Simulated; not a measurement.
# Ga2Ru2, PBE: a self-consistent calculation at fixed positions

Program: an electronic-structure code (development build), plane waves with its own PAW datasets. The cell is a crystal's, with a point defect. It was generated, and needn't be a real material.

## Input

Lengths are in Å, energies in eV and positions fractional. Keys for the starting density, mixing and convergence are left out.

```yaml
crystal:
  lattice:
    - [-0.058038, 4.193945, -0.107141]
    - [4.237365, -0.058038, 0.015062]
    - [2.072284, 2.191583, -5.013737]
  atoms:
    - { symbol: Ga, position: [0.38798, 0.414186, 0.240603] }
    - { symbol: Ga, position: [0.501958, 0.654413, 0.767642] }
    - { symbol: Ru, position: [0.815114, 0.260826, 0.482911] }
    - { symbol: Ru, position: [0.207388, 0.713286, 0.558679] }
kpoints:
  mp_grid: { grid: [5, 5, 4], shift: [0.0, 0.5, 0.5] }
magnetization:
  spin_polarized: false
scf:
  occupations: { method: fermi_dirac }
  lower_state_search: "off"
hamiltonian:
  pseudopotentials: { kind: paw }
  xc: pbe
basis:
  ecutwfc: 420
```

## Result

- Free energy: -19318.5903 eV per cell, -4829.6476 eV per atom (its zero depends on the PAW datasets)
- Energy extrapolated to zero smearing: -19318.4929 eV per cell
- Valence electrons: 58
- k-points at the start of the run: 50
- Spin: not polarised

Electrons near each atom are the smooth valence density's integral over a sphere (radii in Å: Ga 1.40, Ru 1.40). The spheres may overlap, only waves up to 11 Å⁻¹ are summed, and the values aren't ionic charges.

| Atom | Electrons |
|---|---|
| Ga 1 | 12.45 |
| Ga 2 | 12.89 |
| Ru 3 | 15.12 |
| Ru 4 | 15.33 |

Long-wave Fourier components of the smooth valence density, as the integral over the cell of the density times exp(-iG·r), in electrons:

| h k l | d, Å | Re | Im |
|---|---|---|---|
| 0 0 1 | 4.963 | -23.4 | 3.28 |
| 1 0 1 | 3.931 | -10.6 | -2.28 |
| 0 1 0 | 3.905 | -18.0 | 2.93 |
| 0 1 1 | 3.888 | -16.8 | 3.71 |
| 1 0 0 | 3.792 | -10.2 | -7.01 |
| 1 -1 0 | 3.020 | -4.61 | 12.0 |
| 1 1 1 | 2.939 | -1.58 | 4.05 |
| 1 0 2 | 2.662 | 11.8 | 5.07 |
| 1 -1 1 | 2.628 | 11.7 | -7.41 |
| 0 1 -1 | 2.615 | 16.5 | -0.65 |
| 0 1 2 | 2.600 | 15.0 | -3.68 |
| 1 1 2 | 2.564 | 11.2 | -4.48 |
| 1 0 -1 | 2.535 | -4.57 | 1.21 |
| 1 -1 -1 | 2.535 | 21.0 | 3.85 |

This state isn't known to be the ground state.
